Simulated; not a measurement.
# Ti7O16, PBE +U: a self-consistent calculation at fixed positions

Program: an electronic-structure code (development build), plane waves with its own PAW datasets. The cell is a crystal's, with a point defect. It was generated, and needn't be a real material.

## Input

Lengths are in Å, energies in eV and positions fractional. Keys for the starting density, mixing and convergence are left out.

```yaml
crystal:
  lattice:
    - [4.64835648, 4.64835648, 0.0]
    - [-4.64835648, 4.64835648, 0.0]
    - [0.0, 0.0, 5.99637986]
  atoms:
    - { symbol: Ti, position: [0.0, 0.994035058, 0.506657325] }
    - { symbol: Ti, position: [0.5, 0.5, 0.0] }
    - { symbol: Ti, position: [0.5, 0.5, 0.5] }
    - { symbol: Ti, position: [0.505199926, 0.0, 0.257388189] }
    - { symbol: Ti, position: [0.505199926, 0.0, 0.742611811] }
    - { symbol: Ti, position: [0.0, 0.508500568, 0.249513042] }
    - { symbol: Ti, position: [0.0, 0.5, 0.75] }
    - { symbol: O, position: [0.324045981, 0.0, 0.0], spin: 1.0 }
    - { symbol: O, position: [0.304, 0.0, 0.5] }
    - { symbol: O, position: [0.804, 0.5, 0.0] }
    - { symbol: O, position: [0.804, 0.5, 0.5] }
    - { symbol: O, position: [0.675954019, 0.0, 0.0] }
    - { symbol: O, position: [0.696, 0.0, 0.5] }
    - { symbol: O, position: [0.196, 0.5, 0.0] }
    - { symbol: O, position: [0.196, 0.5, 0.5] }
    - { symbol: O, position: [0.5, 0.696, 0.25] }
    - { symbol: O, position: [0.5, 0.696, 0.75] }
    - { symbol: O, position: [0.0, 0.209066319, 0.266666223], spin: 1.0 }
    - { symbol: O, position: [0.0, 0.209066319, 0.733333777] }
    - { symbol: O, position: [0.5, 0.304, 0.25] }
    - { symbol: O, position: [0.5, 0.304, 0.75] }
    - { symbol: O, position: [0.0, 0.790933681, 0.266666223] }
    - { symbol: O, position: [0.0, 0.790933681, 0.733333777] }
kpoints:
  mp_grid: { grid: [3, 3, 3], shift: [0.5, 0.5, 0.0] }
magnetization:
  spin_polarized: true
scf:
  occupations: { method: fermi_dirac, width: 0.0566 }
hamiltonian:
  pseudopotentials: { kind: paw }
  xc: pbe
  hubbard:
    projectors: all-electron-ortho-atomic
    sites: [{ species: O, l: p, u_eff: 5.11 }]
basis:
  ecutwfc: 420
total_charge: -2
```

## Result

- Free energy: -26546.1625 eV per cell, -1154.1810 eV per atom (its zero depends on the PAW datasets)
- Energy extrapolated to zero smearing: -26546.1625 eV per cell
- Valence electrons: 182
- k-points at the start of the run: 14
- Spin: collinear
- Total spin moment of the cell: about 2.0 μB

Electrons near each atom are the smooth valence density's integral over a sphere (radii in Å: Ti 1.40, O 0.95). The spheres may overlap, only waves up to 11 Å⁻¹ are summed, and the values aren't ionic charges. The spin moments are the program's own, from other spheres that don't overlap.

| Atom | Electrons | Spin moment, μB |
|---|---|---|
| Ti 1 | 11.74 | -0.03 |
| Ti 2 | 11.66 | 0.00 |
| Ti 3 | 11.68 | -0.01 |
| Ti 4 | 11.92 | -0.07 |
| Ti 5 | 11.91 | -0.07 |
| Ti 6 | 11.95 | -0.02 |
| Ti 7 | 11.94 | -0.01 |
| O 8 | 5.59 | 0.62 |
| O 9 | 5.83 | 0.02 |
| O 10 | 5.83 | 0.01 |
| O 11 | 5.83 | 0.01 |
| O 12 | 5.67 | 0.38 |
| O 13 | 5.86 | 0.02 |
| O 14 | 5.83 | 0.01 |
| O 15 | 5.83 | 0.02 |
| O 16 | 5.83 | 0.00 |
| O 17 | 5.83 | 0.00 |
| O 18 | 5.53 | 0.77 |
| O 19 | 5.73 | 0.07 |
| O 20 | 5.83 | 0.00 |
| O 21 | 5.83 | 0.00 |
| O 22 | 5.74 | 0.04 |
| O 23 | 5.74 | 0.03 |

Long-wave Fourier components of the smooth valence density, as its integral over the cell times exp(-iG·r), in electrons:

| h k l | d, Å | Re | Im |
|---|---|---|---|
| 0 1 0 | 6.574 | -12.2 | 1.08 |
| 1 0 0 | 6.574 | -11.4 | 0.69 |
| 0 0 1 | 5.996 | -13.4 | 0.59 |
| 1 1 0 | 4.648 | -12.1 | 1.65 |
| 1 -1 0 | 4.648 | -12.1 | -0.41 |
| 0 1 1 | 4.430 | -9.77 | 0.08 |
| 0 1 -1 | 4.430 | -11.1 | -0.77 |
| 1 0 1 | 4.430 | -11.5 | 0.62 |
| 1 0 -1 | 4.430 | -11.5 | -0.56 |
| 1 1 1 | 3.674 | -8.40 | 0.13 |
| 1 1 -1 | 3.674 | -9.61 | -0.67 |
| 1 -1 1 | 3.674 | -9.59 | 0.76 |
| 1 -1 -1 | 3.674 | -8.37 | -0.03 |
| 0 2 0 | 3.287 | 59.1 | -0.14 |

This state isn't known to be the ground state.
